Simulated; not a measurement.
# Gd3In3Pd6, a composed functional: a self-consistent calculation at fixed positions

Program: an electronic-structure code (development build), plane waves with its own PAW datasets. The cell is a slab in vacuum. It was generated, and needn't be a real material.

## Input

Lengths are in Å, energies in eV and positions fractional. Keys for the starting density, mixing and convergence are left out.

```yaml
crystal:
  lattice:
    - [4.854031, 0.0, 0.0]
    - [2.423197, -4.187553, 0.0]
    - [0.0, 0.0, 28.09939826]
  atoms:
    - { symbol: Gd, position: [0.495582, 0.6077, 0.30249758] }
    - { symbol: Gd, position: [0.814639, 0.943221, 0.44508415] }
    - { symbol: Gd, position: [0.241006, 0.231554, 0.58283764] }
    - { symbol: In, position: [0.177838, 0.193074, 0.37790358] }
    - { symbol: In, position: [0.578703, 0.529859, 0.519313] }
    - { symbol: In, position: [0.913206, 0.881031, 0.65850379] }
    - { symbol: Pd, position: [0.590397, 0.540312, 0.4113582] }
    - { symbol: Pd, position: [0.884736, 0.840231, 0.54389138] }
    - { symbol: Pd, position: [0.175057, 0.264011, 0.69750242] }
    - { symbol: Pd, position: [0.904235, 0.84106, 0.34037573] }
    - { symbol: Pd, position: [0.251813, 0.157234, 0.48910389] }
    - { symbol: Pd, position: [0.505028, 0.544657, 0.62577554] }
kpoints:
  mp_grid: { grid: [4, 4, 1], shift: [0.5, 0.5, 0.0] }
magnetization:
  spin_polarized: false
scf:
  occupations: { method: gaussian, width: 0.1843 }
hamiltonian:
  pseudopotentials: { kind: paw }
  xc: { exchange: r2scan, correlation: pbesol }
efield:
  axis: 3
  dipole_correction: true
basis:
  ecutwfc: 500
```

## Result

- Free energy: -86879.2233 eV per cell, -7239.9353 eV per atom (its zero depends on the PAW datasets)
- Energy extrapolated to zero smearing: -86879.0900 eV per cell
- Valence electrons: 201
- k-points at the start of the run: 8
- Spin: not polarised

Electrons near each atom are the smooth valence density's integral over a sphere (radii in Å: Gd 1.40, In 1.40, Pd 1.40). The spheres may overlap, only waves up to 11 Å⁻¹ are summed, and the values aren't ionic charges.

| Atom | Electrons |
|---|---|
| Gd 1 | 15.85 |
| Gd 2 | 16.02 |
| Gd 3 | 15.98 |
| In 4 | 11.51 |
| In 5 | 11.56 |
| In 6 | 11.38 |
| Pd 7 | 17.37 |
| Pd 8 | 17.38 |
| Pd 9 | 17.05 |
| Pd 10 | 17.33 |
| Pd 11 | 17.40 |
| Pd 12 | 17.26 |

Long-wave Fourier components of the smooth valence density, as its integral over the cell times exp(-iG·r), in electrons:

| h k l | d, Å | Re | Im |
|---|---|---|---|
| 0 0 1 | 28.099 | -146 | -1.85 |
| 0 0 2 | 14.050 | 34.8 | 1.42 |
| 0 0 3 | 9.367 | 31.1 | 0.94 |
| 0 0 4 | 7.025 | -19.8 | -3.21 |
| 0 0 5 | 5.620 | -16.0 | 3.98 |
| 0 0 6 | 4.683 | 19.9 | -3.50 |
| 1 0 0 | 4.201 | -0.74 | -1.78 |
| 1 1 0 | 4.198 | -3.05 | -0.22 |
| 0 1 0 | 4.188 | -0.94 | 4.51 |
| 1 0 1 | 4.155 | 20.1 | 6.27 |
| 1 0 -1 | 4.155 | -17.4 | -11.8 |
| 1 1 1 | 4.152 | 0.78 | -18.0 |
| 1 1 -1 | 4.152 | 7.31 | 14.5 |
| 0 1 1 | 4.142 | 18.4 | -1.96 |

This state isn't known to be the ground state.
